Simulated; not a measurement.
# Ce4Rh4Sb4, r2SCAN: a self-consistent calculation at fixed positions

Program: an electronic-structure code (development build), plane waves with its own PAW datasets. The cell matches entry 4001287 of the Crystallography Open Database, at 1.015 times its volume per atom.

## Input

Lengths are in Å, energies in eV and positions fractional. Keys for the starting density, mixing and convergence are left out.

```yaml
crystal:
  lattice:
    - [7.459535, 0.0, 0.0]
    - [0.0, 4.64839, 0.0]
    - [0.0, 0.0, 7.916836]
  atoms:
    - { symbol: Ce, position: [0.0117, 0.25, 0.7002] }
    - { symbol: Ce, position: [0.4883, 0.75, 0.2002] }
    - { symbol: Ce, position: [0.5117, 0.25, 0.7998] }
    - { symbol: Ce, position: [0.9883, 0.75, 0.2998] }
    - { symbol: Rh, position: [0.3032, 0.25, 0.4171] }
    - { symbol: Rh, position: [0.1968, 0.75, 0.9171] }
    - { symbol: Rh, position: [0.8032, 0.25, 0.0829] }
    - { symbol: Rh, position: [0.6968, 0.75, 0.5829] }
    - { symbol: Sb, position: [0.1892, 0.25, 0.0897] }
    - { symbol: Sb, position: [0.3108, 0.75, 0.5897] }
    - { symbol: Sb, position: [0.6892, 0.25, 0.4103] }
    - { symbol: Sb, position: [0.8108, 0.75, 0.9103] }
kpoints:
  mp_grid: { grid: [3, 4, 3], shift: [0.5, 0.5, 0.0] }
magnetization:
  spin_polarized: false
scf:
  occupations: { method: fermi_dirac }
  lower_state_search: standard
hamiltonian:
  pseudopotentials: { kind: paw }
  xc: r2scan
basis:
  ecutwfc: 500
```

## Result

- Free energy: -78029.0679 eV per cell, -6502.4223 eV per atom (its zero depends on the PAW datasets)
- Energy extrapolated to zero smearing: -78028.7839 eV per cell
- Valence electrons: 176
- k-points at the start of the run: 8
- Spin: not polarised

Electrons near each atom are the smooth valence density's integral over a sphere (radii in Å: Ce 1.40, Rh 1.40, Sb 1.40). The spheres may overlap, only waves up to 11 Å⁻¹ are summed, and the values aren't ionic charges.

| Atom | Electrons |
|---|---|
| Ce 1 | 9.28 |
| Ce 2 | 9.28 |
| Ce 3 | 9.28 |
| Ce 4 | 9.28 |
| Rh 5 | 16.31 |
| Rh 6 | 16.31 |
| Rh 7 | 16.31 |
| Rh 8 | 16.31 |
| Sb 9 | 13.32 |
| Sb 10 | 13.32 |
| Sb 11 | 13.32 |
| Sb 12 | 13.32 |

Long-wave Fourier components of the smooth valence density, as its integral over the cell times exp(-iG·r), in electrons:

| h k l | d, Å | Re | Im |
|---|---|---|---|
| 1 0 1 | 5.429 | 21.8 | 0.00 |
| 1 0 -1 | 5.429 | 21.8 | 0.00 |
| 0 1 1 | 4.008 | -23.9 | 0.00 |
| 0 1 -1 | 4.008 | 23.9 | 0.00 |
| 0 0 2 | 3.958 | 23.3 | 0.00 |
| 2 0 0 | 3.730 | -45.1 | 0.00 |
| 1 1 1 | 3.531 | 8.83 | 0.00 |
| 1 1 -1 | 3.531 | 8.83 | 0.00 |
| 1 -1 1 | 3.531 | -8.83 | 0.00 |
| 1 -1 -1 | 3.531 | -8.83 | 0.00 |
| 1 0 2 | 3.497 | 4.91 | 0.00 |
| 1 0 -2 | 3.497 | -4.91 | 0.00 |
| 2 0 1 | 3.374 | 3.12 | 0.00 |
| 2 0 -1 | 3.374 | -3.12 | 0.00 |

This state isn't known to be the ground state.
